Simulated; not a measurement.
# Rb4HMnNa2O8, r2SCAN +U: a self-consistent calculation at fixed positions

Program: an electronic-structure code (development build), plane waves with its own PAW datasets. The cell is a crystal's, with a point defect. It was generated, and needn't be a real material.

## Input

Lengths are in Å, energies in eV and positions fractional. Keys for the starting density, mixing and convergence are left out.

```yaml
crystal:
  lattice:
    - [5.78903, 0.001476, -0.028504]
    - [0.001494, 5.878167, -0.024863]
    - [-0.340108, -0.033095, 7.818918]
  atoms:
    - { symbol: Rb, position: [0.299311, 0.238458, 0.505733] }
    - { symbol: Rb, position: [0.704088, 0.742314, 0.489065] }
    - { symbol: Rb, position: [0.849723, 0.25002, 0.821369] }
    - { symbol: Rb, position: [0.154558, 0.754954, 0.176707] }
    - { symbol: H, position: [0.787551, 0.247124, 0.254182] }
    - { symbol: Mn, position: [0.21393, 0.748777, 0.744897], spin: 4.5 }
    - { symbol: Na, position: [0.362539, 0.24813, 0.027091] }
    - { symbol: Na, position: [0.63522, 0.744875, 0.976105] }
    - { symbol: O, position: [0.793909, 0.2483, 0.468258] }
    - { symbol: O, position: [0.20452, 0.757829, 0.52917] }
    - { symbol: O, position: [0.056122, 0.246062, 0.181791] }
    - { symbol: O, position: [0.949701, 0.746157, 0.815853] }
    - { symbol: O, position: [0.640606, 0.024092, 0.179698] }
    - { symbol: O, position: [0.360481, 0.516478, 0.812999] }
    - { symbol: O, position: [0.358827, 0.985581, 0.822296] }
    - { symbol: O, position: [0.641267, 0.485976, 0.185281] }
kpoints:
  mp_grid: { grid: [3, 3, 3], shift: [0.5, 0.0, 0.5] }
magnetization:
  spin_polarized: true
scf:
  occupations: { method: fermi_dirac, width: 0.0609 }
hamiltonian:
  pseudopotentials: { kind: paw }
  xc: r2scan
  hubbard: { sites: [{ species: Mn, l: d, u_eff: 5.82 }], projectors: atomic }
basis:
  ecutwfc: 500
```

## Result

- Free energy: -24549.7017 eV per cell, -1534.3564 eV per atom (its zero depends on the PAW datasets)
- Energy extrapolated to zero smearing: -24549.6995 eV per cell
- Valence electrons: 118
- k-points at the start of the run: 14
- Spin: collinear
- Total spin moment of the cell: about -2.0 μB

Electrons near each atom are the smooth valence density's integral over a sphere (radii in Å: Rb 1.40, H 0.66, Mn 1.40, Na 1.40, O 0.95). The spheres may overlap, only waves up to 11 Å⁻¹ are summed, and the values aren't ionic charges. The spin moments are the program's own, from other spheres that don't overlap.

| Atom | Electrons | Spin moment, μB |
|---|---|---|
| Rb 1 | 7.49 | 0.00 |
| Rb 2 | 7.49 | -0.01 |
| Rb 3 | 7.47 | 0.00 |
| Rb 4 | 7.47 | 0.00 |
| H 5 | 0.40 | 0.06 |
| Mn 6 | 17.36 | 1.83 |
| Na 7 | 8.54 | 0.00 |
| Na 8 | 8.50 | -0.01 |
| O 9 | 5.34 | -0.82 |
| O 10 | 5.70 | -0.08 |
| O 11 | 5.39 | -0.71 |
| O 12 | 5.75 | -0.06 |
| O 13 | 5.37 | -0.76 |
| O 14 | 5.72 | -0.07 |
| O 15 | 5.70 | -0.09 |
| O 16 | 5.38 | -0.77 |

Eigenvalues of the Hubbard occupation matrices (spin up; spin down):

- Mn 6 3d: 0.67 0.67 0.68 0.99 0.99; 0.28 0.29 0.48 0.49 0.49

Long-wave Fourier components of the smooth valence density, as its integral over the cell times exp(-iG·r), in electrons:

| h k l | d, Å | Re | Im |
|---|---|---|---|
| 0 0 1 | 7.817 | 10.3 | 12.6 |
| 0 1 0 | 5.878 | 0.42 | 12.2 |
| 1 0 0 | 5.782 | -4.02 | -12.5 |
| 1 0 -1 | 4.760 | -24.1 | -2.77 |
| 0 1 -1 | 4.717 | 17.7 | 0.01 |
| 0 1 1 | 4.679 | -18.0 | -1.06 |
| 1 0 1 | 4.545 | 8.75 | 2.96 |
| 1 1 0 | 4.122 | 7.82 | 1.39 |
| 1 -1 0 | 4.122 | -7.35 | -4.20 |
| 0 0 2 | 3.909 | -4.93 | -0.55 |
| 1 1 -1 | 3.709 | -3.42 | -10.4 |
| 1 -1 -1 | 3.690 | 3.85 | 11.5 |
| 1 -1 1 | 3.604 | 11.1 | -10.1 |
| 1 1 1 | 3.587 | -12.0 | 10.2 |

This state isn't known to be the ground state.
